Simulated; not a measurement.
# Cu8S4, r2SCAN +U: a self-consistent calculation at fixed positions

Program: an electronic-structure code (development build), plane waves with its own PAW datasets. The cell is a known structure type with other elements put in, then strained and with its atoms displaced. It was generated, and needn't be a real material.

## Input

Lengths are in Å, energies in eV and positions fractional. Keys for the starting density, mixing and convergence are left out.

```yaml
crystal:
  lattice:
    - [6.434732, 0.127392, -0.21118]
    - [0.141847, 7.135658, 0.168505]
    - [-0.129704, 0.092946, 3.939745]
  atoms:
    - { symbol: Cu, position: [0.389064, 0.987724, 0.969202] }
    - { symbol: Cu, position: [0.608745, 0.012585, 0.473283] }
    - { symbol: Cu, position: [0.365411, 0.494518, 0.976521] }
    - { symbol: Cu, position: [0.627103, 0.489449, 0.502375] }
    - { symbol: Cu, position: [0.152089, 0.207362, 0.067963] }
    - { symbol: Cu, position: [0.852143, 0.769419, 0.481434] }
    - { symbol: Cu, position: [0.122096, 0.774416, 0.989121] }
    - { symbol: Cu, position: [0.866897, 0.237922, 0.495702] }
    - { symbol: S, position: [0.303065, 0.261757, 0.520116] }
    - { symbol: S, position: [0.697835, 0.715746, 0.045896] }
    - { symbol: S, position: [0.290132, 0.709007, 0.452988] }
    - { symbol: S, position: [0.706153, 0.275391, 0.926904] }
kpoints:
  mp_grid: { grid: [3, 3, 5], shift: [0.5, 0.0, 0.5] }
magnetization:
  spin_polarized: false
scf:
  occupations: { method: fermi_dirac, width: 0.0783 }
  lower_state_search: "off"
hamiltonian:
  pseudopotentials: { kind: paw }
  xc: r2scan
  hubbard:
    projectors: all-electron-ortho-atomic
    sites: [{ species: Cu, l: d, u_eff: 6.85 }]
basis:
  ecutwfc: 500
```

## Result

- Free energy: -56666.2983 eV per cell, -4722.1915 eV per atom (its zero depends on the PAW datasets)
- Energy extrapolated to zero smearing: -56666.2949 eV per cell
- Valence electrons: 176
- k-points at the start of the run: 23
- Spin: not polarised

Electrons near each atom are the smooth valence density's integral over a sphere (radii in Å: Cu 1.40, S 1.32). The spheres may overlap, only waves up to 11 Å⁻¹ are summed, and the values aren't ionic charges.

| Atom | Electrons |
|---|---|
| Cu 1 | 18.58 |
| Cu 2 | 18.51 |
| Cu 3 | 18.58 |
| Cu 4 | 18.81 |
| Cu 5 | 18.96 |
| Cu 6 | 18.98 |
| Cu 7 | 18.83 |
| Cu 8 | 18.89 |
| S 9 | 5.56 |
| S 10 | 5.55 |
| S 11 | 5.48 |
| S 12 | 5.55 |

Eigenvalues of the Hubbard occupation matrices (for one spin):

- Cu 1 3d: 0.99 0.99 0.99 0.99 1.00
- Cu 2 3d: 0.99 0.99 0.99 0.99 1.00
- Cu 3 3d: 0.99 0.99 0.99 0.99 0.99
- Cu 4 3d: 0.97 0.99 0.99 0.99 0.99
- Cu 5 3d: 0.96 0.99 0.99 0.99 1.00
- Cu 6 3d: 0.96 0.99 0.99 0.99 1.00
- Cu 7 3d: 0.97 0.99 0.99 0.99 0.99
- Cu 8 3d: 0.97 0.98 0.99 0.99 1.00

Long-wave Fourier components of the smooth valence density, as the integral over the cell of the density times exp(-iG·r), in electrons:

| h k l | d, Å | Re | Im |
|---|---|---|---|
| 0 1 0 | 7.125 | 7.37 | -1.70 |
| 1 0 0 | 6.420 | -11.9 | -0.20 |
| 1 1 0 | 4.872 | 3.86 | 0.09 |
| 1 -1 0 | 4.673 | 4.77 | -5.35 |
| 0 0 1 | 3.930 | -1.99 | -4.95 |
| 0 2 0 | 3.562 | -9.41 | -0.27 |
| 0 1 1 | 3.515 | 0.57 | 1.36 |
| 1 0 -1 | 3.457 | -0.72 | -69.8 |
| 0 1 -1 | 3.372 | 5.54 | 8.74 |
| 1 0 1 | 3.256 | 1.81 | -81.2 |
| 2 0 0 | 3.210 | -16.6 | 0.07 |
| 1 2 0 | 3.172 | -78.9 | -5.07 |
| 1 -1 -1 | 3.135 | -2.77 | 0.01 |
| 1 1 -1 | 3.085 | 3.55 | -11.5 |

This state isn't known to be the ground state.
